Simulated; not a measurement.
# GdSi2Ir2, PBE: a self-consistent calculation at fixed positions

Program: an electronic-structure code (development build), plane waves with its own PAW datasets. The cell is a known structure type with other elements put in, at an estimated volume. It was generated, and needn't be a real material.

## Input

Lengths are in Å, energies in eV and positions fractional. Keys for the starting density, mixing and convergence are left out.

```yaml
crystal:
  lattice:
    - [0.0, 4.09071598, 0.0]
    - [4.09071598, 0.0, 0.0]
    - [2.04535799, 2.04535799, -4.89994157]
  atoms:
    - { symbol: Gd, position: [0.0, 0.0, 0.0] }
    - { symbol: Si, position: [0.39, 0.39, 0.22] }
    - { symbol: Si, position: [0.61, 0.61, 0.78] }
    - { symbol: Ir, position: [0.75, 0.25, 0.5] }
    - { symbol: Ir, position: [0.25, 0.75, 0.5] }
kpoints:
  mp_grid: { grid: [5, 5, 4], shift: [0.0, 0.0, 0.5] }
magnetization:
  spin_polarized: true
scf:
  occupations: { method: gaussian, width: 0.0536 }
hamiltonian:
  pseudopotentials: { kind: paw }
  xc: pbe
basis:
  ecutwfc: 420
```

## Result

- Free energy: -34479.4329 eV per cell, -6895.8866 eV per atom (its zero depends on the PAW datasets)
- Energy extrapolated to zero smearing: -34479.4318 eV per cell
- Valence electrons: 60
- k-points at the start of the run: 30
- Spin: collinear
- Total spin moment of the cell: about 7.1 μB

Electrons near each atom are the smooth valence density's integral over a sphere (radii in Å: Gd 1.40, Si 1.40, Ir 1.40). The spheres may overlap, only waves up to 11 Å⁻¹ are summed, and the values aren't ionic charges. The spin moments are the program's own, from other spheres that don't overlap.

| Atom | Electrons | Spin moment, μB |
|---|---|---|
| Gd 1 | 15.78 | 6.96 |
| Si 2 | 4.08 | 0.00 |
| Si 3 | 4.08 | 0.00 |
| Ir 4 | 16.18 | 0.01 |
| Ir 5 | 16.18 | 0.01 |

Long-wave Fourier components of the smooth valence density, as its integral over the cell times exp(-iG·r), in electrons:

| h k l | d, Å | Re | Im |
|---|---|---|---|
| 0 0 1 | 4.900 | -12.4 | 0.00 |
| 0 1 0 | 3.775 | 9.58 | 0.00 |
| 0 1 1 | 3.775 | 9.58 | 0.00 |
| 1 0 0 | 3.775 | 9.58 | 0.00 |
| 1 0 1 | 3.775 | 9.58 | 0.00 |
| 1 1 1 | 2.893 | -7.20 | 0.00 |
| 1 -1 0 | 2.893 | -7.19 | 0.00 |
| 0 1 2 | 2.553 | 9.42 | 0.00 |
| 0 1 -1 | 2.553 | 9.42 | 0.00 |
| 1 0 2 | 2.553 | 9.42 | 0.00 |
| 1 0 -1 | 2.553 | 9.42 | 0.00 |
| 1 1 0 | 2.491 | 24.9 | 0.00 |
| 1 1 2 | 2.491 | 24.9 | 0.00 |
| 1 -1 1 | 2.491 | 24.9 | 0.00 |

This state isn't known to be the ground state.
